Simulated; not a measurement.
# HgS4Cd, PBE: a self-consistent calculation at fixed positions

Program: an electronic-structure code (development build), plane waves with its own PAW datasets. The cell is a slab in vacuum. It was generated, and needn't be a real material.

## Input

Lengths are in Å, energies in eV and positions fractional. Keys for the starting density, mixing and convergence are left out.

```yaml
crystal:
  lattice:
    - [4.239289, 0.0, 0.0]
    - [2.057397, -8.055178, 0.0]
    - [0.0, 0.0, 15.587378]
  atoms:
    - { symbol: Hg, position: [0.183976, 0.992046, 0.204557] }
    - { symbol: S, position: [0.863711, 0.018277, 0.336068] }
    - { symbol: S, position: [0.348823, 0.275929, 0.203189] }
    - { symbol: S, position: [0.869108, 0.989207, 0.044725] }
    - { symbol: S, position: [0.668996, 0.716098, 0.218652] }
    - { symbol: Cd, position: [0.187433, 0.510786, 0.448797] }
kpoints:
  mp_grid: { grid: [5, 3, 1], shift: [0.0, 0.0, 0.0] }
magnetization:
  spin_polarized: false
scf:
  occupations: { method: fermi_dirac }
  lower_state_search: "off"
hamiltonian:
  pseudopotentials: { kind: paw }
  xc: pbe
basis:
  ecutwfc: 420
```

## Result

- Free energy: -25667.4794 eV per cell, -4277.9132 eV per atom (its zero depends on the PAW datasets)
- Energy extrapolated to zero smearing: -25667.1692 eV per cell
- Valence electrons: 64
- k-points at the start of the run: 8
- Spin: not polarised

Electrons near each atom are the smooth valence density's integral over a sphere (radii in Å: Hg 1.40, S 1.32, Cd 1.40). The spheres may overlap, only waves up to 11 Å⁻¹ are summed, and the values aren't ionic charges.

| Atom | Electrons |
|---|---|
| Hg 1 | 18.48 |
| S 2 | 4.92 |
| S 3 | 4.82 |
| S 4 | 4.78 |
| S 5 | 4.81 |
| Cd 6 | 18.51 |

Long-wave Fourier components of the smooth valence density, as its integral over the cell times exp(-iG·r), in electrons:

| h k l | d, Å | Re | Im |
|---|---|---|---|
| 0 0 1 | 15.587 | -7.57 | -42.9 |
| 0 1 0 | 8.055 | 8.52 | 1.89 |
| 0 0 2 | 7.794 | -7.94 | -1.86 |
| 0 1 1 | 7.156 | 25.2 | -16.3 |
| 0 1 -1 | 7.156 | 23.3 | 14.8 |
| 0 1 2 | 5.601 | -25.4 | -16.9 |
| 0 1 -2 | 5.601 | -24.6 | 17.6 |
| 0 0 3 | 5.196 | -20.8 | -0.12 |
| 0 1 3 | 4.366 | 4.79 | 18.6 |
| 0 1 -3 | 4.366 | 5.11 | -19.9 |
| 1 0 0 | 4.107 | 13.2 | -22.7 |
| 1 1 0 | 4.092 | 1.39 | 7.04 |
| 0 2 0 | 4.028 | 31.0 | -1.33 |
| 1 0 1 | 3.972 | -18.1 | 4.10 |

This state isn't known to be the ground state.
